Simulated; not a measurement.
# Fe2Al4O8, a composed functional: a self-consistent calculation at fixed positions

Program: an electronic-structure code (development build), plane waves with its own PAW datasets. The cell is strained, with displaced atoms. It was generated, and needn't be a real material.

## Input

Lengths are in Å, energies in eV and positions fractional. Keys for the starting density, mixing and convergence are left out.

```yaml
crystal:
  lattice:
    - [0.078172, 4.195306, 4.130012]
    - [4.099565, 0.093556, 4.114629]
    - [4.022829, 4.103187, 0.170291]
  atoms:
    - { symbol: Fe, position: [0.136425, 0.111214, 0.12745] }
    - { symbol: Fe, position: [0.881289, 0.866225, 0.881426] }
    - { symbol: Al, position: [0.503051, 0.496847, 0.499538] }
    - { symbol: Al, position: [0.003539, 0.506513, 0.505592] }
    - { symbol: Al, position: [0.504649, 0.499365, 0.996096] }
    - { symbol: Al, position: [0.498573, 0.008136, 0.497685] }
    - { symbol: O, position: [0.259034, 0.265619, 0.265351] }
    - { symbol: O, position: [0.291967, 0.746428, 0.729649] }
    - { symbol: O, position: [0.250936, 0.275623, 0.70519] }
    - { symbol: O, position: [0.726605, 0.307989, 0.73942] }
    - { symbol: O, position: [0.716726, 0.25004, 0.273717] }
    - { symbol: O, position: [0.748177, 0.747797, 0.715182] }
    - { symbol: O, position: [0.265415, 0.718513, 0.259826] }
    - { symbol: O, position: [0.740588, 0.73368, 0.290159] }
kpoints:
  mp_grid: { grid: [4, 4, 4], shift: [0.0, 0.0, 0.0] }
magnetization:
  spin_polarized: false
scf:
  occupations: { method: fermi_dirac }
  lower_state_search: "off"
hamiltonian:
  pseudopotentials: { kind: paw }
  xc: { exchange: rpbe, correlation: lyp }
basis:
  ecutwfc: 420
```

## Result

- Free energy: -15705.5908 eV per cell, -1121.8279 eV per atom (its zero depends on the PAW datasets)
- Energy extrapolated to zero smearing: -15705.3704 eV per cell
- Valence electrons: 92
- k-points at the start of the run: 36
- Spin: not polarised

Electrons near each atom are the smooth valence density's integral over a sphere (radii in Å: Fe 1.40, Al 1.40, O 0.95). The spheres may overlap, only waves up to 11 Å⁻¹ are summed, and the values aren't ionic charges.

| Atom | Electrons |
|---|---|
| Fe 1 | 16.18 |
| Fe 2 | 16.02 |
| Al 3 | 3.60 |
| Al 4 | 3.99 |
| Al 5 | 3.67 |
| Al 6 | 3.83 |
| O 7 | 5.86 |
| O 8 | 5.88 |
| O 9 | 5.91 |
| O 10 | 5.89 |
| O 11 | 5.87 |
| O 12 | 5.89 |
| O 13 | 5.90 |
| O 14 | 5.88 |

Long-wave Fourier components of the smooth valence density, as its integral over the cell times exp(-iG·r), in electrons:

| h k l | d, Å | Re | Im |
|---|---|---|---|
| 1 1 1 | 4.812 | -10.4 | 0.02 |
| 1 0 0 | 4.688 | 11.5 | -0.96 |
| 0 1 0 | 4.668 | 11.6 | 1.62 |
| 0 0 1 | 4.549 | 9.93 | -0.59 |
| 1 0 1 | 4.099 | -0.09 | -0.57 |
| 1 1 0 | 4.032 | -0.24 | 0.03 |
| 0 1 1 | 4.020 | 0.69 | -1.20 |
| 2 1 1 | 2.942 | -23.3 | 0.72 |
| 1 2 1 | 2.903 | -23.4 | -2.54 |
| 1 -1 0 | 2.872 | 23.1 | -2.77 |
| 1 1 2 | 2.869 | -23.5 | 2.50 |
| 0 1 -1 | 2.811 | 23.0 | 2.57 |
| 1 0 -1 | 2.793 | 22.8 | -1.10 |
| 2 1 2 | 2.504 | -13.4 | 1.32 |

This state isn't known to be the ground state.
